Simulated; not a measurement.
# Tb2Tm, a composed functional: a self-consistent calculation at fixed positions

Program: an electronic-structure code (development build), plane waves with its own PAW datasets. The cell is a known structure type with other elements put in, at an estimated volume. It was generated, and needn't be a real material.

## Input

Lengths are in Å, energies in eV and positions fractional. Keys for the starting density, mixing and convergence are left out.

```yaml
crystal:
  lattice:
    - [0.0, 3.460896, 3.460896]
    - [3.460896, 0.0, 3.460896]
    - [3.460896, 3.460896, 0.0]
  atoms:
    - { symbol: Tb, position: [0.25, 0.25, 0.25] }
    - { symbol: Tb, position: [0.75, 0.75, 0.75] }
    - { symbol: Tm, position: [0.0, 0.0, 0.0] }
kpoints:
  mp_grid: { grid: [5, 5, 5], shift: [0.0, 0.0, 0.0] }
magnetization:
  spin_polarized: false
scf:
  occupations: { method: fermi_dirac }
  lower_state_search: "off"
hamiltonian:
  pseudopotentials: { kind: paw }
  xc: { exchange: { b88: 0.35, rpbe: 0.65 }, correlation: lyp }
basis:
  ecutwfc: 420
```

## Result

- Free energy: -32814.0985 eV per cell, -10938.0328 eV per atom (its zero depends on the PAW datasets)
- Energy extrapolated to zero smearing: -32813.2641 eV per cell
- Valence electrons: 61
- k-points at the start of the run: 10
- Spin: not polarised

Electrons near each atom are the smooth valence density's integral over a sphere (radii in Å: Tb 1.40, Tm 1.40). The spheres may overlap, only waves up to 11 Å⁻¹ are summed, and the values aren't ionic charges.

| Atom | Electrons |
|---|---|
| Tb 1 | 17.10 |
| Tb 2 | 17.10 |
| Tm 3 | 21.30 |

Long-wave Fourier components of the smooth valence density, as its integral over the cell times exp(-iG·r), in electrons:

| h k l | d, Å | Re | Im |
|---|---|---|---|
| 0 0 1 | 3.996 | 18.1 | 0.00 |
| 0 1 0 | 3.996 | 18.1 | 0.00 |
| 1 0 0 | 3.996 | 18.1 | 0.00 |
| 1 1 1 | 3.996 | 18.1 | 0.00 |
| 0 1 1 | 3.461 | -8.65 | 0.00 |
| 1 0 1 | 3.461 | -8.65 | 0.00 |
| 1 1 0 | 3.461 | -8.65 | 0.00 |
| 0 1 -1 | 2.447 | 33.4 | 0.00 |
| 1 0 -1 | 2.447 | 33.4 | 0.00 |
| 1 1 2 | 2.447 | 33.4 | 0.00 |
| 1 2 1 | 2.447 | 33.4 | 0.00 |
| 1 -1 0 | 2.447 | 33.4 | 0.00 |
| 2 1 1 | 2.447 | 33.4 | 0.00 |
| 0 1 2 | 2.087 | 12.0 | 0.00 |

A later search on this cell and these settings reached a state 15 meV per atom lower, so the state above isn't the ground state.
